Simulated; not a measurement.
# Bi2PrAl2, PBE: a self-consistent calculation at fixed positions

Program: an electronic-structure code (development build), plane waves with its own PAW datasets. The cell is a known structure type with other elements put in, then strained and with its atoms displaced. It was generated, and needn't be a real material.

## Input

Lengths are in Å, energies in eV and positions fractional. Keys for the starting density, mixing and convergence are left out.

```yaml
crystal:
  lattice:
    - [0.065238, 4.684472, -0.026306]
    - [4.663445, 0.065238, -0.005906]
    - [2.372024, 2.409076, -6.046862]
  atoms:
    - { symbol: Bi, position: [0.40986, 0.348496, 0.243059] }
    - { symbol: Bi, position: [0.653795, 0.585645, 0.753654] }
    - { symbol: Pr, position: [0.919048, 0.96507, 0.032975] }
    - { symbol: Al, position: [0.741831, 0.273441, 0.512389] }
    - { symbol: Al, position: [0.29701, 0.737625, 0.497576] }
kpoints:
  mp_grid: { grid: [4, 4, 3], shift: [0.5, 0.0, 0.5] }
magnetization:
  spin_polarized: false
scf:
  occupations: { method: fermi_dirac }
  lower_state_search: "off"
hamiltonian:
  pseudopotentials: { kind: paw }
  xc: pbe
basis:
  ecutwfc: 420
```

## Result

- Free energy: -32800.8291 eV per cell, -6560.1658 eV per atom (its zero depends on the PAW datasets)
- Energy extrapolated to zero smearing: -32800.5367 eV per cell
- Valence electrons: 49
- k-points at the start of the run: 24
- Spin: not polarised

Electrons near each atom are the smooth valence density's integral over a sphere (radii in Å: Bi 1.40, Pr 1.40, Al 1.40). The spheres may overlap, only waves up to 11 Å⁻¹ are summed, and the values aren't ionic charges.

| Atom | Electrons |
|---|---|
| Bi 1 | 13.06 |
| Bi 2 | 13.08 |
| Pr 3 | 10.42 |
| Al 4 | 2.10 |
| Al 5 | 2.05 |

Long-wave Fourier components of the smooth valence density, as its integral over the cell times exp(-iG·r), in electrons:

| h k l | d, Å | Re | Im |
|---|---|---|---|
| 0 0 1 | 6.030 | 6.75 | -1.99 |
| 1 0 1 | 4.382 | -6.87 | 5.43 |
| 0 1 1 | 4.352 | -5.95 | -3.20 |
| 1 0 0 | 4.349 | -8.44 | 7.29 |
| 0 1 0 | 4.345 | -7.67 | -1.42 |
| 1 1 1 | 3.351 | 21.8 | 3.88 |
| 1 -1 0 | 3.259 | 20.4 | -4.85 |
| 1 0 2 | 3.067 | 16.4 | -1.37 |
| 0 1 2 | 3.048 | 16.1 | 1.38 |
| 0 1 -1 | 3.041 | 15.5 | 4.41 |
| 1 0 -1 | 3.034 | 14.9 | 1.49 |
| 0 0 2 | 3.015 | -9.80 | -2.70 |
| 1 1 2 | 2.941 | 6.16 | 1.48 |
| 1 1 0 | 2.917 | 5.69 | 3.42 |

This state isn't known to be the ground state.
